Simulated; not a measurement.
# Mn2Bi2Fe2O6Ba2, r2SCAN: a self-consistent calculation at fixed positions

Program: an electronic-structure code (development build), plane waves with its own PAW datasets. The cell is a stack of two films. It was generated, and needn't be a real material.

## Input

Lengths are in Å, energies in eV and positions fractional. Keys for the starting density, mixing and convergence are left out.

```yaml
crystal:
  lattice:
    - [5.789009, 0.008753, 0.05488]
    - [-0.006169, -4.161285, 0.040492]
    - [0.093662, -0.098054, 10.123723]
  atoms:
    - { symbol: Mn, position: [0.921571, 0.776544, 0.201432] }
    - { symbol: Mn, position: [0.417557, 0.791881, 0.194775] }
    - { symbol: Bi, position: [0.159512, 0.286551, 0.328612] }
    - { symbol: Bi, position: [0.669912, 0.292306, 0.06639] }
    - { symbol: Fe, position: [0.882354, 0.277168, 0.502387] }
    - { symbol: Fe, position: [0.38274, 0.277286, 0.762957] }
    - { symbol: O, position: [0.631833, 0.272996, 0.630385] }
    - { symbol: O, position: [0.129874, 0.267659, 0.895202] }
    - { symbol: O, position: [0.879908, 0.768342, 0.496884] }
    - { symbol: O, position: [0.381161, 0.77536, 0.76391] }
    - { symbol: O, position: [0.125534, 0.26264, 0.636097] }
    - { symbol: O, position: [0.632781, 0.264631, 0.892645] }
    - { symbol: Ba, position: [0.379323, 0.775504, 0.501396] }
    - { symbol: Ba, position: [0.880565, 0.768931, 0.763183] }
kpoints:
  mp_grid: { grid: [3, 4, 2], shift: [0.0, 0.0, 0.5] }
magnetization:
  spin_polarized: false
scf:
  occupations: { method: gaussian, width: 0.0227 }
  lower_state_search: "off"
hamiltonian:
  pseudopotentials: { kind: paw }
  xc: r2scan
basis:
  ecutwfc: 500
```

## Result

- Free energy: -56931.0930 eV per cell, -4066.5066 eV per atom (its zero depends on the PAW datasets)
- Energy extrapolated to zero smearing: -56931.0886 eV per cell
- Valence electrons: 148
- k-points at the start of the run: 12
- Spin: not polarised

Electrons near each atom are the smooth valence density's integral over a sphere (radii in Å: Mn 1.40, Bi 1.40, Fe 1.40, O 0.95, Ba 1.40). The spheres may overlap, only waves up to 11 Å⁻¹ are summed, and the values aren't ionic charges.

| Atom | Electrons |
|---|---|
| Mn 1 | 14.07 |
| Mn 2 | 14.14 |
| Bi 3 | 13.15 |
| Bi 4 | 13.32 |
| Fe 5 | 16.04 |
| Fe 6 | 16.05 |
| O 7 | 5.65 |
| O 8 | 5.46 |
| O 9 | 5.58 |
| O 10 | 5.57 |
| O 11 | 5.65 |
| O 12 | 5.87 |
| Ba 13 | 7.48 |
| Ba 14 | 7.38 |

Long-wave Fourier components of the smooth valence density, as its integral over the cell times exp(-iG·r), in electrons:

| h k l | d, Å | Re | Im |
|---|---|---|---|
| 0 0 1 | 10.121 | -10.9 | 1.07 |
| 1 0 0 | 5.788 | 1.28 | 0.14 |
| 1 0 1 | 5.066 | -15.0 | -8.82 |
| 0 0 2 | 5.061 | -17.6 | -10.8 |
| 1 0 -1 | 4.984 | -22.4 | 16.6 |
| 0 1 0 | 4.161 | -3.64 | -21.7 |
| 0 1 1 | 3.875 | 26.8 | 0.43 |
| 1 0 2 | 3.846 | 26.5 | 34.3 |
| 0 1 -1 | 3.822 | -24.8 | 8.39 |
| 1 0 -2 | 3.775 | -2.29 | 20.3 |
| 1 -1 0 | 3.384 | -1.51 | -0.66 |
| 0 0 3 | 3.374 | -29.4 | -0.59 |
| 1 1 0 | 3.373 | -0.62 | -1.96 |
| 0 1 2 | 3.245 | 9.08 | -21.8 |

This state isn't known to be the ground state.
